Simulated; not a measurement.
# W2YCuO8, revPBE +U: a self-consistent calculation at fixed positions

Program: an electronic-structure code (development build), plane waves with its own PAW datasets. The cell is a slab in vacuum. It was generated, and needn't be a real material.

## Input

Lengths are in Å, energies in eV and positions fractional. Keys for the starting density, mixing and convergence are left out.

```yaml
crystal:
  lattice:
    - [5.972262, 0.0, 0.0]
    - [-1.61675, -5.644011, 0.0]
    - [0.0, 0.0, 20.64761574]
  atoms:
    - { symbol: W, position: [0.395999, 0.931432, 0.51982931], spin: 1.0 }
    - { symbol: W, position: [0.545958, 0.360812, 0.41166981], spin: 1.0 }
    - { symbol: "Y", position: [0.766355, 0.586201, 0.58833019], spin: 0.0 }
    - { symbol: Cu, position: [0.966418, 0.139618, 0.46753], spin: 1.0 }
    - { symbol: O, position: [0.558072, 0.776881, 0.56435283], spin: 0.0 }
    - { symbol: O, position: [0.254619, 0.751762, 0.45522599], spin: 0.0 }
    - { symbol: O, position: [0.465165, 0.227109, 0.57536249], spin: 0.0 }
    - { symbol: O, position: [0.299532, 0.216596, 0.459871], spin: 0.0 }
    - { symbol: O, position: [0.098114, 0.891775, 0.56383654], spin: 0.0 }
    - { symbol: O, position: [0.674611, 0.162972, 0.48165916], spin: 0.0 }
    - { symbol: O, position: [0.043241, 0.343517, 0.57268518], spin: 0.0 }
    - { symbol: O, position: [0.735655, 0.630423, 0.45910824], spin: 0.0 }
kpoints:
  mp_grid: { grid: [3, 3, 1], shift: [0.0, 0.0, 0.0] }
magnetization:
  spin_polarized: true
scf:
  occupations: { method: gaussian, width: 0.1949 }
hamiltonian:
  pseudopotentials: { kind: paw }
  xc: revpbe
  hubbard: { projectors: atomic, sites: [{ species: Cu, l: d, u_eff: 4.93 }] }
efield:
  axis: 3
  dipole_correction: true
basis:
  ecutwfc: 420
```

## Result

- Free energy: -35812.6936 eV per cell, -2984.3911 eV per atom (its zero depends on the PAW datasets)
- Energy extrapolated to zero smearing: -35812.6579 eV per cell
- Valence electrons: 106
- k-points at the start of the run: 5
- Spin: collinear
- Total spin moment of the cell: about 0.0 μB

Electrons near each atom are the smooth valence density's integral over a sphere (radii in Å: W 1.40, Y 1.40, Cu 1.40, O 0.95). The spheres may overlap, only waves up to 11 Å⁻¹ are summed, and the values aren't ionic charges. The spin moments are the program's own, from other spheres that don't overlap.

| Atom | Electrons | Spin moment, μB |
|---|---|---|
| W 1 | 13.62 | 0.01 |
| W 2 | 12.63 | 0.42 |
| Y 3 | 8.97 | 0.01 |
| Cu 4 | 18.76 | -0.07 |
| O 5 | 5.92 | 0.00 |
| O 6 | 5.70 | -0.01 |
| O 7 | 5.56 | -0.34 |
| O 8 | 5.79 | 0.00 |
| O 9 | 5.63 | -0.08 |
| O 10 | 5.73 | -0.05 |
| O 11 | 5.28 | -1.06 |
| O 12 | 5.53 | -0.04 |

Eigenvalues of the Hubbard occupation matrices (spin up; spin down):

- Cu 4 3d: 0.91 0.99 0.99 1.00 1.00; 0.95 0.99 0.99 1.00 1.00

Long-wave Fourier components of the smooth valence density, as the integral over the cell of the density times exp(-iG·r), in electrons:

| h k l | d, Å | Re | Im |
|---|---|---|---|
| 0 0 1 | 20.648 | -97.9 | 0.99 |
| 0 0 2 | 10.324 | 76.2 | -1.08 |
| 0 0 3 | 6.883 | -47.5 | -0.59 |
| 1 0 0 | 5.741 | -7.30 | 3.75 |
| 0 1 0 | 5.644 | 10.4 | -14.7 |
| 1 0 1 | 5.532 | 5.63 | -0.68 |
| 1 0 -1 | 5.532 | 5.79 | -4.58 |
| 0 1 1 | 5.444 | -19.9 | 14.0 |
| 0 1 -1 | 5.444 | -3.94 | 13.0 |
| 0 0 4 | 5.162 | 19.2 | 4.48 |
| 1 0 2 | 5.018 | -1.94 | -2.25 |
| 1 0 -2 | 5.018 | -1.44 | 1.90 |
| 0 1 2 | 4.952 | 29.7 | -11.0 |
| 0 1 -2 | 4.952 | 1.85 | -9.52 |

This state isn't known to be the ground state.
